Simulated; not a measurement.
# AsRu3, a composed functional: a self-consistent calculation at fixed positions

Program: an electronic-structure code (development build), plane waves with its own PAW datasets. The cell is a known structure type with other elements put in, at an estimated volume. It was generated, and needn't be a real material.

## Input

Lengths are in Å, energies in eV and positions fractional. Keys for the starting density, mixing and convergence are left out.

```yaml
crystal:
  lattice:
    - [3.91106921, 0.0, 0.0]
    - [0.0, 3.91106921, 0.0]
    - [0.0, 0.0, 3.91106921]
  atoms:
    - { symbol: As, position: [0.0, 0.0, 0.0] }
    - { symbol: Ru, position: [0.0, 0.5, 0.5], spin: 2.0 }
    - { symbol: Ru, position: [0.5, 0.0, 0.5], spin: 2.0 }
    - { symbol: Ru, position: [0.5, 0.5, 0.0], spin: 2.0 }
kpoints:
  mp_grid: { grid: [5, 5, 5], shift: [0, 0, 0] }
magnetization:
  spin_polarized: true
scf:
  occupations: { method: fermi_dirac }
hamiltonian:
  pseudopotentials: { kind: paw }
  xc:
    exchange: pbe
    correlation: pbe
    exx: { coeff: 0.387, omega: 0.169 }
basis:
  ecutwfc: 420
```

## Result

- Free energy: -22501.0276 eV per cell, -5625.2569 eV per atom (its zero depends on the PAW datasets)
- Energy extrapolated to zero smearing: -22501.0060 eV per cell
- Valence electrons: 63
- k-points at the start of the run: 10
- Spin: collinear
- Total spin moment of the cell: about 3.5 μB

Electrons near each atom are the smooth valence density's integral over a sphere (radii in Å: As 1.40, Ru 1.40). The spheres may overlap, only waves up to 11 Å⁻¹ are summed, and the values aren't ionic charges. The spin moments are the program's own, from other spheres that don't overlap.

| Atom | Electrons | Spin moment, μB |
|---|---|---|
| As 1 | 14.20 | -0.19 |
| Ru 2 | 15.16 | 1.19 |
| Ru 3 | 15.16 | 1.19 |
| Ru 4 | 15.16 | 1.19 |

Long-wave Fourier components of the smooth valence density, as its integral over the cell times exp(-iG·r), in electrons:

| h k l | d, Å | Re | Im |
|---|---|---|---|
| 0 0 1 | 3.911 | -0.23 | 0.00 |
| 0 1 0 | 3.911 | -0.23 | 0.00 |
| 1 0 0 | 3.911 | -0.23 | 0.00 |
| 0 1 1 | 2.765 | 0.55 | 0.00 |
| 0 1 -1 | 2.765 | 0.55 | 0.00 |
| 1 0 1 | 2.765 | 0.55 | 0.00 |
| 1 0 -1 | 2.765 | 0.55 | 0.00 |
| 1 1 0 | 2.765 | 0.55 | 0.00 |
| 1 -1 0 | 2.765 | 0.55 | 0.00 |
| 1 1 1 | 2.258 | 28.8 | 0.00 |
| 1 1 -1 | 2.258 | 28.8 | 0.00 |
| 1 -1 1 | 2.258 | 28.8 | 0.00 |
| 1 -1 -1 | 2.258 | 28.8 | 0.00 |
| 0 0 2 | 1.956 | 23.6 | 0.00 |

This state isn't known to be the ground state.
